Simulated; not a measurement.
# WSb2O6, r2SCAN: a self-consistent calculation at fixed positions

Program: an electronic-structure code (development build), plane waves with its own PAW datasets. The cell is a known structure type with other elements put in, at an estimated volume. It was generated, and needn't be a real material.

## Input

Lengths are in Å, energies in eV and positions fractional. Keys for the starting density, mixing and convergence are left out.

```yaml
crystal:
  lattice:
    - [5.325131, 0.0, 0.0]
    - [-2.66256, 4.611696, 0.0]
    - [0.0, 0.0, 4.769011]
  atoms:
    - { symbol: W, position: [0.0, 0.0, 0.0] }
    - { symbol: Sb, position: [0.33333, 0.66667, 0.5] }
    - { symbol: Sb, position: [0.66667, 0.33333, 0.5] }
    - { symbol: O, position: [0.3565, 0.0, 0.2677] }
    - { symbol: O, position: [0.0, 0.3565, 0.2677] }
    - { symbol: O, position: [0.6435, 0.6435, 0.2677] }
    - { symbol: O, position: [0.0, 0.6435, 0.7323] }
    - { symbol: O, position: [0.6435, 0.0, 0.7323] }
    - { symbol: O, position: [0.3565, 0.3565, 0.7323] }
kpoints:
  mp_grid: { grid: [4, 4, 4], shift: [0.0, 0.0, 0.0] }
magnetization:
  spin_polarized: false
scf:
  occupations: { method: fermi_dirac }
  lower_state_search: "off"
hamiltonian:
  pseudopotentials: { kind: paw }
  xc: r2scan
basis:
  ecutwfc: 500
```

## Result

- Free energy: -26800.9743 eV per cell, -2977.8860 eV per atom (its zero depends on the PAW datasets)
- Energy extrapolated to zero smearing: -26800.8601 eV per cell
- Valence electrons: 80
- k-points at the start of the run: 13
- Spin: not polarised

Electrons near each atom are the smooth valence density's integral over a sphere (radii in Å: W 1.40, Sb 1.40, O 0.95). The spheres may overlap, only waves up to 11 Å⁻¹ are summed, and the values aren't ionic charges.

| Atom | Electrons |
|---|---|
| W 1 | 11.92 |
| Sb 2 | 13.64 |
| Sb 3 | 13.64 |
| O 4 | 5.74 |
| O 5 | 5.74 |
| O 6 | 5.74 |
| O 7 | 5.74 |
| O 8 | 5.74 |
| O 9 | 5.74 |

Long-wave Fourier components of the smooth valence density, as the integral over the cell of the density times exp(-iG·r), in electrons:

| h k l | d, Å | Re | Im |
|---|---|---|---|
| 0 0 1 | 4.769 | -16.1 | 0.00 |
| 0 1 0 | 4.612 | -3.73 | 0.00 |
| 1 -1 0 | 4.612 | -3.73 | 0.00 |
| 1 0 0 | 4.612 | -3.73 | 0.00 |
| 0 1 1 | 3.315 | 17.6 | 0.00 |
| 0 1 -1 | 3.315 | 17.6 | 0.00 |
| 1 0 1 | 3.315 | 17.6 | 0.00 |
| 1 0 -1 | 3.315 | 17.6 | 0.00 |
| 1 -1 1 | 3.315 | 17.6 | 0.00 |
| 1 -1 -1 | 3.315 | 17.6 | 0.00 |
| 1 -2 0 | 2.663 | 9.91 | 0.00 |
| 1 1 0 | 2.663 | 9.91 | 0.00 |
| 2 -1 0 | 2.663 | 9.91 | 0.00 |
| 0 0 2 | 2.385 | -1.65 | 0.00 |

This state isn't known to be the ground state.
